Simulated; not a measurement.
# TeSi2Ni2, a composed functional: a self-consistent calculation at fixed positions

Program: an electronic-structure code (development build), plane waves with its own PAW datasets. The cell is a known structure type with other elements put in, at an estimated volume. It was generated, and needn't be a real material.

## Input

Lengths are in Å, energies in eV and positions fractional. Keys for the starting density, mixing and convergence are left out.

```yaml
crystal:
  lattice:
    - [0.0, 4.042609, 0.0]
    - [4.042609, 0.0, 0.0]
    - [2.021304, 2.021304, -5.21766]
  atoms:
    - { symbol: Te, position: [0.0, 0.0, 0.0] }
    - { symbol: Si, position: [0.38, 0.38, 0.24] }
    - { symbol: Si, position: [0.62, 0.62, 0.76] }
    - { symbol: Ni, position: [0.75, 0.25, 0.5], spin: 2.0 }
    - { symbol: Ni, position: [0.25, 0.75, 0.5], spin: 2.0 }
kpoints:
  mp_grid: { grid: [3, 3, 2], shift: [0, 0, 0] }
magnetization:
  spin_polarized: true
scf:
  occupations: { method: fermi_dirac }
hamiltonian:
  pseudopotentials: { kind: paw }
  xc:
    exchange: pbe
    correlation: pbe
    exx: [{ coeff: 0.245, omega: 0.971 }, { coeff: 0.126 }]
basis:
  ecutwfc: 420
```

## Result

The hybrid ran on the mesh above. Its free energy and density were then corrected to a 5×5×4 mesh, by adding the change that a PBE run showed between the two meshes.

- Free energy: -19931.4767 eV per cell, -3986.2953 eV per atom (its zero depends on the PAW datasets)
- Valence electrons: 60
- k-points at the start of the run: 8
- Spin: collinear
- Total spin moment of the cell: about 0.4 μB

Electrons near each atom are the smooth valence density's integral over a sphere (radii in Å: Te 1.40, Si 1.40, Ni 1.38). The spheres may overlap, only waves up to 11 Å⁻¹ are summed, and the values aren't ionic charges. The spin moments are the program's own, from other spheres that don't overlap.

| Atom | Electrons | Spin moment, μB |
|---|---|---|
| Te 1 | 13.90 | 0.05 |
| Si 2 | 3.31 | -0.01 |
| Si 3 | 3.31 | -0.01 |
| Ni 4 | 17.65 | 0.23 |
| Ni 5 | 17.65 | 0.23 |

Long-wave Fourier components of the smooth valence density, as its integral over the cell times exp(-iG·r), in electrons:

| h k l | d, Å | Re | Im |
|---|---|---|---|
| 0 0 1 | 5.218 | -19.2 | 0.00 |
| 0 1 0 | 3.770 | 8.54 | 0.00 |
| 1 0 0 | 3.770 | 8.54 | 0.00 |
| 0 1 1 | 3.770 | 8.53 | 0.00 |
| 1 0 1 | 3.770 | 8.53 | 0.00 |
| 1 1 1 | 2.859 | -16.0 | 0.00 |
| 1 -1 0 | 2.859 | -16.0 | 0.00 |
| 0 1 -1 | 2.637 | 9.05 | 0.00 |
| 1 0 -1 | 2.637 | 9.05 | 0.00 |
| 0 1 2 | 2.637 | 9.04 | 0.00 |
| 1 0 2 | 2.637 | 9.04 | 0.00 |
| 0 0 2 | 2.609 | 32.4 | 0.00 |
| 1 1 0 | 2.507 | 32.6 | 0.00 |
| 1 1 2 | 2.507 | 32.6 | 0.00 |

This state isn't known to be the ground state.
